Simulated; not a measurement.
# Hg2Lu2, PBE: a self-consistent calculation at fixed positions

Program: an electronic-structure code (development build), plane waves with its own PAW datasets. The cell is strained, with displaced atoms. It was generated, and needn't be a real material.

## Input

Lengths are in Å, energies in eV and positions fractional. Keys for the starting density, mixing and convergence are left out.

```yaml
crystal:
  lattice:
    - [7.506772, 0.004353, -0.017089]
    - [0.002177, 3.684834, 0.035149]
    - [-0.008545, 0.035149, 3.733831]
  atoms:
    - { symbol: Hg, position: [0.991476, 0.019169, 0.001211] }
    - { symbol: Hg, position: [0.517867, 0.029151, 0.062323] }
    - { symbol: Lu, position: [0.268671, 0.460717, 0.531208] }
    - { symbol: Lu, position: [0.734154, 0.413332, 0.495919] }
kpoints:
  mp_grid: { grid: [3, 5, 5], shift: [0.5, 0.0, 0.0] }
magnetization:
  spin_polarized: false
scf:
  occupations: { method: fermi_dirac }
  lower_state_search: "off"
hamiltonian:
  pseudopotentials: { kind: paw }
  xc: pbe
basis:
  ecutwfc: 420
```

## Result

- Free energy: -57093.0364 eV per cell, -14273.2591 eV per atom (its zero depends on the PAW datasets)
- Energy extrapolated to zero smearing: -57092.9923 eV per cell
- Valence electrons: 90
- k-points at the start of the run: 38
- Spin: not polarised

Electrons near each atom are the smooth valence density's integral over a sphere (radii in Å: Hg 1.40, Lu 1.40). The spheres may overlap, only waves up to 11 Å⁻¹ are summed, and the values aren't ionic charges.

| Atom | Electrons |
|---|---|
| Hg 1 | 18.62 |
| Hg 2 | 18.75 |
| Lu 3 | 22.71 |
| Lu 4 | 22.83 |

Long-wave Fourier components of the smooth valence density, as its integral over the cell times exp(-iG·r), in electrons:

| h k l | d, Å | Re | Im |
|---|---|---|---|
| 1 0 0 | 7.507 | -4.93 | 3.11 |
| 2 0 0 | 3.753 | -8.58 | -1.05 |
| 0 0 1 | 3.733 | -9.76 | -2.47 |
| 0 1 0 | 3.684 | -6.01 | -18.9 |
| 1 0 -1 | 3.349 | 0.45 | -2.97 |
| 1 0 1 | 3.337 | 9.58 | 6.43 |
| 1 1 0 | 3.309 | 9.11 | 6.49 |
| 1 -1 0 | 3.306 | -1.51 | 1.92 |
| 2 0 -1 | 2.653 | 53.4 | 5.24 |
| 0 1 1 | 2.648 | 49.4 | 1.86 |
| 2 0 1 | 2.641 | 49.7 | -8.36 |
| 2 1 0 | 2.631 | 48.4 | 6.32 |
| 2 -1 0 | 2.628 | 50.4 | -10.6 |
| 0 1 -1 | 2.598 | 49.1 | 15.4 |

This state isn't known to be the ground state.
